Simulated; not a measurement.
# C6Al4Zr3, r2SCAN: a self-consistent calculation at fixed positions

Program: an electronic-structure code (development build), plane waves with its own PAW datasets. The cell matches entry 1528899 of the Crystallography Open Database, at 1.031 times its volume per atom.

## Input

Lengths are in Å, energies in eV and positions fractional. Keys for the starting density, mixing and convergence are left out.

```yaml
crystal:
  lattice:
    - [1.675897, 2.902728, 0.0]
    - [-1.675897, 2.902728, 0.0]
    - [0.0, -1.935155, 16.491584]
  atoms:
    - { symbol: C, position: [0.0, 0.0, 0.0] }
    - { symbol: Al, position: [0.5362, 0.5362, 0.6086] }
    - { symbol: C, position: [0.3871, 0.3871, 0.1613] }
    - { symbol: Zr, position: [0.9173, 0.9173, 0.7519] }
    - { symbol: C, position: [0.2194, 0.2194, 0.6582] }
    - { symbol: Al, position: [0.4474, 0.4474, 0.3422] }
    - { symbol: C, position: [0.6091, 0.6091, 0.8273] }
    - { symbol: C, position: [0.4976, 0.4976, 0.4928] }
    - { symbol: Al, position: [0.0731, 0.0731, 0.2193] }
    - { symbol: C, position: [0.112, 0.112, 0.336] }
    - { symbol: Al, position: [0.1545, 0.1545, 0.4635] }
    - { symbol: Zr, position: [0.3047, 0.3047, 0.9141] }
    - { symbol: Zr, position: [0.6925, 0.6925, 0.0775] }
kpoints:
  mp_grid: { grid: [6, 6, 2], shift: [0.5, 0.5, 0.5] }
magnetization:
  spin_polarized: false
scf:
  occupations: { method: gaussian, width: 0.042 }
  lower_state_search: "off"
hamiltonian:
  pseudopotentials: { kind: paw }
  xc: r2scan
basis:
  ecutwfc: 500
```

## Result

- Free energy: -16263.8223 eV per cell, -1251.0633 eV per atom (its zero depends on the PAW datasets)
- Energy extrapolated to zero smearing: -16263.8207 eV per cell
- Valence electrons: 72
- k-points at the start of the run: 21
- Spin: not polarised

Electrons near each atom are the smooth valence density's integral over a sphere (radii in Å: C 1.06, Al 1.40, Zr 1.40). The spheres may overlap, only waves up to 11 Å⁻¹ are summed, and the values aren't ionic charges.

| Atom | Electrons |
|---|---|
| C 1 | 3.86 |
| Al 2 | 2.78 |
| C 3 | 3.88 |
| Zr 4 | 10.17 |
| C 5 | 3.85 |
| Al 6 | 3.00 |
| C 7 | 3.88 |
| C 8 | 4.04 |
| Al 9 | 2.73 |
| C 10 | 4.22 |
| Al 11 | 2.90 |
| Zr 12 | 10.14 |
| Zr 13 | 10.22 |

Long-wave Fourier components of the smooth valence density, as the integral over the cell of the density times exp(-iG·r), in electrons:

| h k l | d, Å | Re | Im |
|---|---|---|---|
| 0 0 1 | 16.492 | 14.2 | 8.07 |
| 0 0 2 | 8.246 | 0.33 | 0.82 |
| 0 0 3 | 5.497 | 0.47 | -8.54 |
| 0 0 4 | 4.123 | -0.35 | -0.95 |
| 0 0 5 | 3.298 | -9.03 | 4.37 |
| 0 1 0 | 2.898 | -0.58 | -1.90 |
| 1 1 -1 | 2.898 | -0.58 | 1.90 |
| 1 0 0 | 2.898 | -0.58 | -1.90 |
| 0 1 -1 | 2.883 | -1.08 | -0.81 |
| 1 1 0 | 2.883 | -1.07 | 0.81 |
| 1 0 -1 | 2.883 | -1.08 | -0.81 |
| 0 1 1 | 2.826 | -1.25 | 5.57 |
| 1 1 -2 | 2.826 | -1.24 | -5.57 |
| 1 0 1 | 2.826 | -1.25 | 5.57 |

This state isn't known to be the ground state.
